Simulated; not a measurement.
# Tm2Au2Na2, PBE: a self-consistent calculation at fixed positions

Program: an electronic-structure code (development build), plane waves with its own PAW datasets. The cell is a known structure type with other elements put in, at an estimated volume. It was generated, and needn't be a real material.

## Input

Lengths are in Å, energies in eV and positions fractional. Keys for the starting density, mixing and convergence are left out.

```yaml
crystal:
  lattice:
    - [4.38606911, 0.0, 0.0]
    - [-2.19303455, 3.79844908, 0.0]
    - [0.0, 0.0, 8.14692916]
  atoms:
    - { symbol: Tm, position: [0.3333, 0.6667, 0.75], spin: 2.0 }
    - { symbol: Tm, position: [0.6666, 0.3333, 0.25], spin: -2.0 }
    - { symbol: Au, position: [0.3333, 0.6667, 0.25] }
    - { symbol: Au, position: [0.6666, 0.3333, 0.75] }
    - { symbol: Na, position: [0.0, 0.0, 0.0] }
    - { symbol: Na, position: [0.0, 0.0, 0.5] }
kpoints:
  mp_grid: { grid: [5, 5, 3], shift: [0.0, 0.0, 0.5] }
magnetization:
  spin_polarized: true
scf:
  occupations: { method: fermi_dirac, width: 0.1419 }
hamiltonian:
  pseudopotentials: { kind: paw }
  xc: pbe
basis:
  ecutwfc: 420
```

## Result

- Free energy: -55093.9506 eV per cell, -9182.3251 eV per atom (its zero depends on the PAW datasets)
- Energy extrapolated to zero smearing: -55093.4911 eV per cell
- Valence electrons: 102
- k-points at the start of the run: 38 (the crystal's symmetry wasn't imposed)
- Spin: collinear
- Total spin moment of the cell: about 0.0 μB

Electrons near each atom are the smooth valence density's integral over a sphere (radii in Å: Tm 1.40, Au 1.40, Na 1.40). The spheres may overlap, only waves up to 11 Å⁻¹ are summed, and the values aren't ionic charges. The spin moments are the program's own, from other spheres that don't overlap.

| Atom | Electrons | Spin moment, μB |
|---|---|---|
| Tm 1 | 21.24 | 1.33 |
| Tm 2 | 21.24 | -1.33 |
| Au 3 | 18.16 | -0.01 |
| Au 4 | 18.16 | 0.01 |
| Na 5 | 8.44 | 0.00 |
| Na 6 | 8.44 | 0.00 |

Long-wave Fourier components of the smooth valence density, as its integral over the cell times exp(-iG·r), in electrons:

| h k l | d, Å | Re | Im |
|---|---|---|---|
| 0 0 2 | 4.074 | -50.5 | 0.00 |
| 0 1 0 | 3.798 | -17.1 | 0.00 |
| 1 0 0 | 3.798 | -17.1 | -0.01 |
| 1 -1 0 | 3.798 | -17.1 | -0.01 |
| 0 1 1 | 3.443 | -6.64 | 0.00 |
| 0 1 -1 | 3.443 | 6.64 | 0.00 |
| 1 0 1 | 3.443 | 6.64 | 0.00 |
| 1 0 -1 | 3.443 | -6.64 | 0.00 |
| 1 -1 1 | 3.443 | -6.64 | 0.00 |
| 1 -1 -1 | 3.443 | 6.64 | 0.00 |
| 0 1 2 | 2.778 | 38.7 | 0.00 |
| 0 1 -2 | 2.778 | 38.7 | 0.00 |
| 1 0 2 | 2.778 | 38.8 | 0.01 |
| 1 0 -2 | 2.778 | 38.7 | 0.01 |

This state isn't known to be the ground state. An open f shell has many self-consistent states, and a run often ends in a higher one.
